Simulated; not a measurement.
# Tm2O8Cr2, a composed functional: a self-consistent calculation at fixed positions

Program: an electronic-structure code (development build), plane waves with its own PAW datasets. The cell is disordered. It was generated, and needn't be a real material.

## Input

Lengths are in Å, energies in eV and positions fractional. Keys for the starting density, mixing and convergence are left out.

```yaml
crystal:
  lattice:
    - [5.492713, -0.919937, -0.142834]
    - [-0.319996, 5.381174, 0.092418]
    - [-0.050141, 1.555813, 5.950226]
  atoms:
    - { symbol: Tm, position: [0.709072, 0.809035, 0.720933] }
    - { symbol: Tm, position: [0.124402, 0.405243, 0.785196] }
    - { symbol: O, position: [0.351571, 0.038246, 0.752885] }
    - { symbol: O, position: [0.442711, 0.022321, 0.310955] }
    - { symbol: O, position: [0.371869, 0.317789, 0.36407] }
    - { symbol: O, position: [0.642933, 0.218742, 0.857815] }
    - { symbol: O, position: [0.054464, 0.197256, 0.225239] }
    - { symbol: O, position: [0.355906, 0.6414, 0.395402] }
    - { symbol: O, position: [0.819219, 0.872391, 0.290782] }
    - { symbol: O, position: [0.127469, 0.069484, 0.522312] }
    - { symbol: Cr, position: [0.139047, 0.835575, 0.085514] }
    - { symbol: Cr, position: [0.795515, 0.417271, 0.34353] }
kpoints:
  mp_grid: { grid: [4, 4, 3], shift: [0.0, 0.0, 0.5] }
magnetization:
  spin_polarized: false
scf:
  occupations: { method: fermi_dirac }
  lower_state_search: "off"
hamiltonian:
  pseudopotentials: { kind: paw }
  xc: { exchange: { b88: 0.79, rpw86: 0.21 }, correlation: pbe }
basis:
  ecutwfc: 420
```

## Result

- Free energy: -37212.4581 eV per cell, -3101.0382 eV per atom (its zero depends on the PAW datasets)
- Energy extrapolated to zero smearing: -37211.8667 eV per cell
- Valence electrons: 122
- k-points at the start of the run: 26
- Spin: not polarised

Electrons near each atom are the smooth valence density's integral over a sphere (radii in Å: Tm 1.40, O 0.95, Cr 1.40). The spheres may overlap, only waves up to 11 Å⁻¹ are summed, and the values aren't ionic charges.

| Atom | Electrons |
|---|---|
| Tm 1 | 20.68 |
| Tm 2 | 20.72 |
| O 3 | 5.40 |
| O 4 | 5.33 |
| O 5 | 5.35 |
| O 6 | 5.37 |
| O 7 | 5.37 |
| O 8 | 5.38 |
| O 9 | 5.36 |
| O 10 | 5.38 |
| Cr 11 | 12.85 |
| Cr 12 | 12.73 |

Long-wave Fourier components of the smooth valence density, as its integral over the cell times exp(-iG·r), in electrons:

| h k l | d, Å | Re | Im |
|---|---|---|---|
| 0 0 1 | 5.922 | -7.96 | 10.2 |
| 1 0 0 | 5.429 | 12.5 | -3.32 |
| 0 1 0 | 5.074 | 3.18 | 0.01 |
| 0 1 1 | 4.470 | -0.58 | 0.17 |
| 1 -1 0 | 4.175 | 4.87 | 8.21 |
| 1 0 -1 | 4.033 | 12.1 | -7.15 |
| 1 0 1 | 3.972 | 6.29 | -8.83 |
| 1 -1 -1 | 3.845 | 16.1 | -12.0 |
| 0 1 -1 | 3.437 | 6.32 | 5.42 |
| 1 1 0 | 3.368 | -23.4 | -3.59 |
| 1 1 1 | 3.157 | -2.86 | -25.7 |
| 1 -1 1 | 3.099 | -34.1 | 3.35 |
| 0 0 2 | 2.961 | -39.5 | 16.7 |
| 0 1 2 | 2.908 | 25.3 | -16.4 |

This state isn't known to be the ground state.
